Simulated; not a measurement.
# Cl6CdSn, PBE: a self-consistent calculation at fixed positions

Program: an electronic-structure code (development build), plane waves with its own PAW datasets. The cell is a known structure type with other elements put in, at an estimated volume. It was generated, and needn't be a real material.

## Input

Lengths are in Å, energies in eV and positions fractional. Keys for the starting density, mixing and convergence are left out.

```yaml
crystal:
  lattice:
    - [6.672463, 0.0, 0.0]
    - [-3.336231, 5.778527, 0.0]
    - [0.0, -3.852347, 5.993201]
  atoms:
    - { symbol: Cl, position: [0.421, 0.23, 0.249] }
    - { symbol: Cl, position: [0.019, 0.44, 0.249] }
    - { symbol: Cl, position: [0.809, 0.828, 0.249] }
    - { symbol: Cl, position: [0.579, 0.77, 0.751] }
    - { symbol: Cl, position: [0.981, 0.56, 0.751] }
    - { symbol: Cl, position: [0.191, 0.172, 0.751] }
    - { symbol: Cd, position: [0.5, 0.0, 0.5] }
    - { symbol: Sn, position: [0.0, 0.0, 0.0] }
kpoints:
  mp_grid: { grid: [3, 4, 3], shift: [0.0, 0.0, 0.0] }
magnetization:
  spin_polarized: false
scf:
  occupations: { method: fermi_dirac }
  lower_state_search: "off"
hamiltonian:
  pseudopotentials: { kind: paw }
  xc: pbe
basis:
  ecutwfc: 420
```

## Result

- Free energy: -20761.8639 eV per cell, -2595.2330 eV per atom (its zero depends on the PAW datasets)
- Energy extrapolated to zero smearing: -20761.8629 eV per cell
- Valence electrons: 76
- k-points at the start of the run: 19
- Spin: not polarised

Electrons near each atom are the smooth valence density's integral over a sphere (radii in Å: Cl 1.28, Cd 1.40, Sn 1.40). The spheres may overlap, only waves up to 11 Å⁻¹ are summed, and the values aren't ionic charges.

| Atom | Electrons |
|---|---|
| Cl 1 | 6.13 |
| Cl 2 | 6.13 |
| Cl 3 | 6.13 |
| Cl 4 | 6.13 |
| Cl 5 | 6.13 |
| Cl 6 | 6.13 |
| Cd 7 | 18.24 |
| Sn 8 | 12.01 |

Long-wave Fourier components of the smooth valence density, as its integral over the cell times exp(-iG·r), in electrons:

| h k l | d, Å | Re | Im |
|---|---|---|---|
| 0 0 1 | 5.993 | -5.65 | 0.00 |
| 1 0 0 | 5.501 | -0.46 | 0.00 |
| 0 1 -1 | 5.501 | -0.46 | 0.00 |
| 1 -1 0 | 5.501 | -0.46 | 0.00 |
| 1 0 -1 | 4.861 | 23.7 | 0.00 |
| 1 -1 1 | 4.861 | 23.7 | 0.00 |
| 0 1 0 | 4.861 | 23.7 | 0.00 |
| 0 1 -2 | 3.548 | 26.5 | 0.00 |
| 1 0 1 | 3.548 | 26.5 | 0.00 |
| 1 -1 -1 | 3.548 | 26.5 | 0.00 |
| 2 -1 0 | 3.336 | 12.3 | 0.00 |
| 1 1 -1 | 3.336 | 12.3 | 0.00 |
| 1 -2 1 | 3.336 | 12.3 | 0.00 |
| 1 0 -2 | 3.053 | -9.01 | 0.00 |

This state isn't known to be the ground state.
